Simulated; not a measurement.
# Zr2Ga4, PBE: a self-consistent calculation at fixed positions

Program: an electronic-structure code (development build), plane waves with its own PAW datasets. The cell is a known structure type with other elements put in, at an estimated volume. It was generated, and needn't be a real material.

## Input

Lengths are in Å, energies in eV and positions fractional. Keys for the starting density, mixing and convergence are left out.

```yaml
crystal:
  lattice:
    - [0.0, 4.864123, 0.0]
    - [0.0, -2.432061, 4.488026]
    - [4.228914, 2.432061, 0.0]
  atoms:
    - { symbol: Zr, position: [0.0, 0.0, 0.0] }
    - { symbol: Zr, position: [0.25, 0.5, 0.5] }
    - { symbol: Ga, position: [0.67, 0.0, 0.66] }
    - { symbol: Ga, position: [0.33, 0.0, 0.34] }
    - { symbol: Ga, position: [0.58, 0.5, 0.84] }
    - { symbol: Ga, position: [0.92, 0.5, 0.16] }
kpoints:
  mp_grid: { grid: [5, 4, 4], shift: [0.5, 0.0, 0.5] }
magnetization:
  spin_polarized: false
scf:
  occupations: { method: fermi_dirac }
  lower_state_search: "off"
hamiltonian:
  pseudopotentials: { kind: paw }
  xc: pbe
basis:
  ecutwfc: 420
```

## Result

- Free energy: -23499.7901 eV per cell, -3916.6317 eV per atom (its zero depends on the PAW datasets)
- Energy extrapolated to zero smearing: -23499.7019 eV per cell
- Valence electrons: 76
- k-points at the start of the run: 40
- Spin: not polarised

Electrons near each atom are the smooth valence density's integral over a sphere (radii in Å: Zr 1.40, Ga 1.40). The spheres may overlap, only waves up to 11 Å⁻¹ are summed, and the values aren't ionic charges.

| Atom | Electrons |
|---|---|
| Zr 1 | 10.44 |
| Zr 2 | 10.44 |
| Ga 3 | 12.43 |
| Ga 4 | 12.43 |
| Ga 5 | 12.43 |
| Ga 6 | 12.43 |

Long-wave Fourier components of the smooth valence density, as its integral over the cell times exp(-iG·r), in electrons:

| h k l | d, Å | Re | Im |
|---|---|---|---|
| 1 0 0 | 3.816 | -2.22 | 2.22 |
| 1 0 1 | 3.816 | -2.22 | -2.22 |
| 1 -1 0 | 3.816 | -2.21 | -2.21 |
| 1 -1 1 | 3.816 | -2.22 | 2.22 |
| 0 1 1 | 3.078 | -7.55 | 0.00 |
| 0 1 -1 | 3.078 | -7.54 | 0.00 |
| 1 1 0 | 2.440 | -3.31 | -3.31 |
| 1 1 1 | 2.440 | -3.30 | 3.30 |
| 1 -2 0 | 2.440 | -3.31 | 3.31 |
| 1 -2 1 | 2.440 | -3.30 | -3.30 |
| 1 0 2 | 2.354 | 19.8 | -19.8 |
| 1 0 -1 | 2.354 | 19.8 | 19.8 |
| 1 -1 2 | 2.354 | 19.8 | 19.8 |
| 1 -1 -1 | 2.354 | 19.8 | -19.8 |

This state isn't known to be the ground state.
